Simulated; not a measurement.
# Ag2Te4Ga2, a composed functional: a self-consistent calculation at fixed positions

Program: an electronic-structure code (development build), plane waves with its own PAW datasets. The cell matches entry 1509354 of the Crystallography Open Database, at 1.048 times its volume per atom.

## Input

Lengths are in Å, energies in eV and positions fractional. Keys for the starting density, mixing and convergence are left out.

```yaml
crystal:
  lattice:
    - [0.0, 6.38708, 0.0]
    - [6.38708, 0.0, 0.0]
    - [3.19354, 3.19354, -6.064069]
  atoms:
    - { symbol: Ag, position: [0.0, 0.0, 0.0] }
    - { symbol: Ag, position: [0.75, 0.25, 0.5] }
    - { symbol: Te, position: [0.375, 0.385, 0.75] }
    - { symbol: Te, position: [0.615, 0.125, 0.25] }
    - { symbol: Te, position: [0.875, 0.865, 0.75] }
    - { symbol: Te, position: [0.135, 0.625, 0.25] }
    - { symbol: Ga, position: [0.5, 0.5, 0.0] }
    - { symbol: Ga, position: [0.25, 0.75, 0.5] }
kpoints:
  mp_grid: { grid: [3, 3, 3], shift: [0.0, 0.0, 0.5] }
magnetization:
  spin_polarized: false
scf:
  occupations: { method: fermi_dirac }
  lower_state_search: "off"
hamiltonian:
  pseudopotentials: { kind: paw }
  xc: { exchange: rpw86, correlation: lyp }
basis:
  ecutwfc: 420
```

## Result

- Free energy: -51006.9376 eV per cell, -6375.8672 eV per atom (its zero depends on the PAW datasets)
- Energy extrapolated to zero smearing: -51006.9367 eV per cell
- Valence electrons: 128
- k-points at the start of the run: 6
- Spin: not polarised

Electrons near each atom are the smooth valence density's integral over a sphere (radii in Å: Ag 1.40, Te 1.40, Ga 1.40). The spheres may overlap, only waves up to 11 Å⁻¹ are summed, and the values aren't ionic charges.

| Atom | Electrons |
|---|---|
| Ag 1 | 18.13 |
| Ag 2 | 18.13 |
| Te 3 | 14.18 |
| Te 4 | 14.18 |
| Te 5 | 14.18 |
| Te 6 | 14.18 |
| Ga 7 | 11.99 |
| Ga 8 | 11.99 |

Long-wave Fourier components of the smooth valence density, as its integral over the cell times exp(-iG·r), in electrons:

| h k l | d, Å | Re | Im |
|---|---|---|---|
| 0 1 0 | 5.651 | 4.13 | -4.13 |
| 0 1 1 | 5.651 | 4.13 | 4.13 |
| 1 0 0 | 5.651 | 4.13 | 4.13 |
| 1 0 1 | 5.651 | 4.13 | -4.13 |
| 1 1 0 | 3.622 | 48.3 | 43.4 |
| 1 1 2 | 3.622 | 48.3 | -43.4 |
| 1 -1 1 | 3.622 | 48.3 | 43.4 |
| 1 -1 -1 | 3.622 | 48.3 | -43.4 |
| 0 1 2 | 3.416 | 5.08 | -5.08 |
| 0 1 -1 | 3.416 | 5.08 | 5.08 |
| 1 0 2 | 3.416 | 5.08 | 5.08 |
| 1 0 -1 | 3.416 | 5.08 | -5.08 |
| 0 2 1 | 3.193 | 5.63 | 0.00 |
| 2 0 1 | 3.193 | 5.63 | 0.00 |

This state isn't known to be the ground state.
